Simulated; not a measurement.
# Ge6K6Sm2, PBE: a self-consistent calculation at fixed positions

Program: an electronic-structure code (development build), plane waves with its own PAW datasets. The cell is a known structure type with other elements put in, at an estimated volume. It was generated, and needn't be a real material.

## Input

Lengths are in Å, energies in eV and positions fractional. Keys for the starting density, mixing and convergence are left out.

```yaml
crystal:
  lattice:
    - [0.0, 4.927044, 0.0]
    - [4.927044, 0.0, 0.0]
    - [2.463522, 2.463522, -15.230467]
  atoms:
    - { symbol: Ge, position: [0.0, 0.0, 0.0] }
    - { symbol: K, position: [0.5553, 0.0553, 0.8894] }
    - { symbol: K, position: [0.0553, 0.5553, 0.8894] }
    - { symbol: K, position: [0.4447, 0.9447, 0.1106] }
    - { symbol: K, position: [0.9447, 0.4447, 0.1106] }
    - { symbol: Ge, position: [0.75, 0.25, 0.5] }
    - { symbol: Ge, position: [0.25, 0.75, 0.5] }
    - { symbol: Ge, position: [0.1063, 0.1063, 0.7874] }
    - { symbol: Ge, position: [0.8937, 0.8937, 0.2126] }
    - { symbol: K, position: [0.1999, 0.1999, 0.6002] }
    - { symbol: K, position: [0.8001, 0.8001, 0.3998] }
    - { symbol: Sm, position: [0.3465, 0.3465, 0.307] }
    - { symbol: Sm, position: [0.6535, 0.6535, 0.693] }
    - { symbol: Ge, position: [0.5, 0.5, 0.0] }
kpoints:
  mp_grid: { grid: [4, 4, 2], shift: [0.5, 0.5, 0.0] }
magnetization:
  spin_polarized: false
scf:
  occupations: { method: gaussian, width: 0.0118 }
  lower_state_search: "off"
hamiltonian:
  pseudopotentials: { kind: paw }
  xc: pbe
basis:
  ecutwfc: 420
```

## Result

- Free energy: -51467.1739 eV per cell, -3676.2267 eV per atom (its zero depends on the PAW datasets)
- Energy extrapolated to zero smearing: -51467.1732 eV per cell
- Valence electrons: 170
- k-points at the start of the run: 12
- Spin: not polarised

Electrons near each atom are the smooth valence density's integral over a sphere (radii in Å: Ge 1.40, K 1.40, Sm 1.40). The spheres may overlap, only waves up to 11 Å⁻¹ are summed, and the values aren't ionic charges.

| Atom | Electrons |
|---|---|
| Ge 1 | 12.78 |
| K 2 | 8.03 |
| K 3 | 8.03 |
| K 4 | 8.03 |
| K 5 | 8.03 |
| Ge 6 | 12.66 |
| Ge 7 | 12.66 |
| Ge 8 | 12.80 |
| Ge 9 | 12.80 |
| K 10 | 7.98 |
| K 11 | 7.98 |
| Sm 12 | 13.54 |
| Sm 13 | 13.54 |
| Ge 14 | 12.83 |

Long-wave Fourier components of the smooth valence density, as its integral over the cell times exp(-iG·r), in electrons:

| h k l | d, Å | Re | Im |
|---|---|---|---|
| 0 0 1 | 15.230 | 8.25 | 0.00 |
| 0 0 2 | 7.615 | 18.4 | 0.00 |
| 0 0 3 | 5.077 | -3.36 | 0.00 |
| 0 1 0 | 4.864 | 9.38 | 0.00 |
| 1 0 0 | 4.864 | 9.38 | 0.00 |
| 0 1 1 | 4.864 | 9.38 | 0.00 |
| 1 0 1 | 4.864 | 9.38 | 0.00 |
| 0 1 2 | 4.433 | 1.81 | 0.00 |
| 0 1 -1 | 4.433 | 1.81 | 0.00 |
| 1 0 2 | 4.433 | 1.81 | 0.00 |
| 1 0 -1 | 4.433 | 1.81 | 0.00 |
| 0 1 3 | 3.831 | -11.9 | 0.00 |
| 0 1 -2 | 3.831 | -11.8 | 0.00 |
| 1 0 3 | 3.831 | -11.9 | 0.00 |

This state isn't known to be the ground state.
